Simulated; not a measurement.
# Mg2In2, r2SCAN: a self-consistent calculation at fixed positions

Program: an electronic-structure code (development build), plane waves with its own PAW datasets. The cell is strained, with displaced atoms. It was generated, and needn't be a real material.

## Input

Lengths are in Å, energies in eV and positions fractional. Keys for the starting density, mixing and convergence are left out.

```yaml
crystal:
  lattice:
    - [4.55018, -0.047831, -0.043477]
    - [-0.047831, 4.775204, 0.144042]
    - [-0.041692, 0.138129, 4.269781]
  atoms:
    - { symbol: Mg, position: [0.965961, 0.511355, 0.464444] }
    - { symbol: Mg, position: [0.48607, 0.966321, 0.482359] }
    - { symbol: In, position: [0.000946, 0.018988, 0.012666] }
    - { symbol: In, position: [0.511538, 0.524172, 0.000626] }
kpoints:
  mp_grid: { grid: [4, 4, 4], shift: [0.5, 0.0, 0.0] }
magnetization:
  spin_polarized: false
scf:
  occupations: { method: fermi_dirac }
  lower_state_search: "off"
hamiltonian:
  pseudopotentials: { kind: paw }
  xc: r2scan
basis:
  ecutwfc: 500
```

## Result

- Free energy: -15076.8516 eV per cell, -3769.2129 eV per atom (its zero depends on the PAW datasets)
- Energy extrapolated to zero smearing: -15076.8259 eV per cell
- Valence electrons: 46
- k-points at the start of the run: 32
- Spin: not polarised

Electrons near each atom are the smooth valence density's integral over a sphere (radii in Å: Mg 1.40, In 1.40). The spheres may overlap, only waves up to 11 Å⁻¹ are summed, and the values aren't ionic charges.

| Atom | Electrons |
|---|---|
| Mg 1 | 8.86 |
| Mg 2 | 8.85 |
| In 3 | 11.48 |
| In 4 | 11.49 |

Long-wave Fourier components of the smooth valence density, as the integral over the cell of the density times exp(-iG·r), in electrons:

| h k l | d, Å | Re | Im |
|---|---|---|---|
| 0 1 0 | 4.767 | -0.12 | 2.70 |
| 1 0 0 | 4.549 | -0.13 | 1.70 |
| 0 0 1 | 4.263 | 3.37 | -3.52 |
| 1 -1 0 | 3.324 | 2.07 | 0.42 |
| 0 1 1 | 3.281 | 0.24 | -1.58 |
| 1 1 0 | 3.259 | 1.81 | -6.05 |
| 1 0 -1 | 3.139 | -0.01 | 1.01 |
| 0 1 -1 | 3.084 | -0.20 | -1.98 |
| 1 0 1 | 3.083 | 0.53 | -1.70 |
| 1 -1 -1 | 2.696 | 26.7 | 0.71 |
| 1 1 1 | 2.627 | 25.2 | 2.18 |
| 1 1 -1 | 2.553 | 25.6 | -1.00 |
| 1 -1 1 | 2.552 | 25.0 | 3.79 |
| 0 2 0 | 2.384 | 23.4 | -1.47 |

This state isn't known to be the ground state.
